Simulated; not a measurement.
# NdO6C3H3Ga, PBE: a self-consistent calculation at fixed positions

Program: an electronic-structure code (development build), plane waves with its own PAW datasets. The cell is a crystal's, with a point defect. It was generated, and needn't be a real material.

## Input

Lengths are in Å, energies in eV and positions fractional. Keys for the starting density, mixing and convergence are left out.

```yaml
crystal:
  lattice:
    - [-0.002334, 0.021737, 4.248763]
    - [-5.900284, 3.220647, 1.435651]
    - [0.013034, -6.395634, 1.383544]
  atoms:
    - { symbol: Nd, position: [0.81004, 0.962552, 0.939444], spin: 3.0 }
    - { symbol: O, position: [0.199166, 0.991259, 0.239847] }
    - { symbol: O, position: [0.449737, 0.772359, 0.734016] }
    - { symbol: O, position: [0.228953, 0.240152, 0.978621] }
    - { symbol: O, position: [0.9462, 0.587295, 0.983891] }
    - { symbol: O, position: [0.921037, 0.004033, 0.586945] }
    - { symbol: O, position: [0.504049, 0.386763, 0.385273] }
    - { symbol: C, position: [0.196593, 0.471464, 0.996605] }
    - { symbol: C, position: [0.179823, 0.986889, 0.452863] }
    - { symbol: C, position: [0.647577, 0.556696, 0.556235] }
    - { symbol: H, position: [0.401509, 0.52273, 0.009933] }
    - { symbol: H, position: [0.425475, 0.004388, 0.528543] }
    - { symbol: H, position: [0.930856, 0.488765, 0.501759] }
    - { symbol: Ga, position: [0.998286, 0.665637, 0.360883] }
kpoints:
  mp_grid: { grid: [5, 3, 3], shift: [0.0, 0.5, 0.5] }
magnetization:
  spin_polarized: true
scf:
  occupations: { method: gaussian, width: 0.0411 }
hamiltonian:
  pseudopotentials: { kind: paw }
  xc: pbe
total_charge: 1
basis:
  ecutwfc: 420
```

## Result

- Free energy: -15320.7674 eV per cell, -1094.3405 eV per atom (its zero depends on the PAW datasets)
- Energy extrapolated to zero smearing: -15320.7666 eV per cell
- Valence electrons: 77
- k-points at the start of the run: 23
- Spin: collinear
- Total spin moment of the cell: about 3.0 μB

Electrons near each atom are the smooth valence density's integral over a sphere (radii in Å: Nd 1.40, O 0.95, C 1.06, H 0.66, Ga 1.40). The spheres may overlap, only waves up to 11 Å⁻¹ are summed, and the values aren't ionic charges. The spin moments are the program's own, from other spheres that don't overlap.

| Atom | Electrons | Spin moment, μB |
|---|---|---|
| Nd 1 | 11.23 | 2.99 |
| O 2 | 5.70 | -0.01 |
| O 3 | 5.79 | -0.01 |
| O 4 | 5.60 | -0.02 |
| O 5 | 5.96 | -0.01 |
| O 6 | 6.06 | -0.01 |
| O 7 | 5.48 | -0.02 |
| C 8 | 5.13 | 0.00 |
| C 9 | 5.21 | 0.00 |
| C 10 | 4.34 | 0.00 |
| H 11 | 0.97 | 0.00 |
| H 12 | 0.69 | 0.00 |
| H 13 | 0.85 | 0.00 |
| Ga 14 | 12.09 | -0.01 |

Long-wave Fourier components of the smooth valence density, as its integral over the cell times exp(-iG·r), in electrons:

| h k l | d, Å | Re | Im |
|---|---|---|---|
| 0 1 0 | 5.893 | 4.12 | 12.5 |
| 0 1 -1 | 5.636 | 4.21 | -12.8 |
| 0 0 1 | 5.616 | 0.89 | -3.93 |
| 1 1 0 | 3.923 | -2.76 | 10.1 |
| 1 0 0 | 3.918 | 14.6 | -2.47 |
| 1 0 1 | 3.871 | -5.01 | -8.74 |
| 0 2 -1 | 3.355 | 4.48 | 3.46 |
| 0 1 1 | 3.342 | 1.20 | 0.41 |
| 1 -1 1 | 3.236 | -18.4 | 15.8 |
| 1 1 1 | 3.234 | -7.21 | 6.11 |
| 0 1 -2 | 3.201 | -0.03 | -0.54 |
| 1 1 -1 | 3.198 | -16.9 | 2.80 |
| 0 2 0 | 2.946 | 11.6 | -3.91 |
| 1 2 0 | 2.858 | 8.31 | -7.92 |

This state isn't known to be the ground state. An open f shell has many self-consistent states, and a run often ends in a higher one.
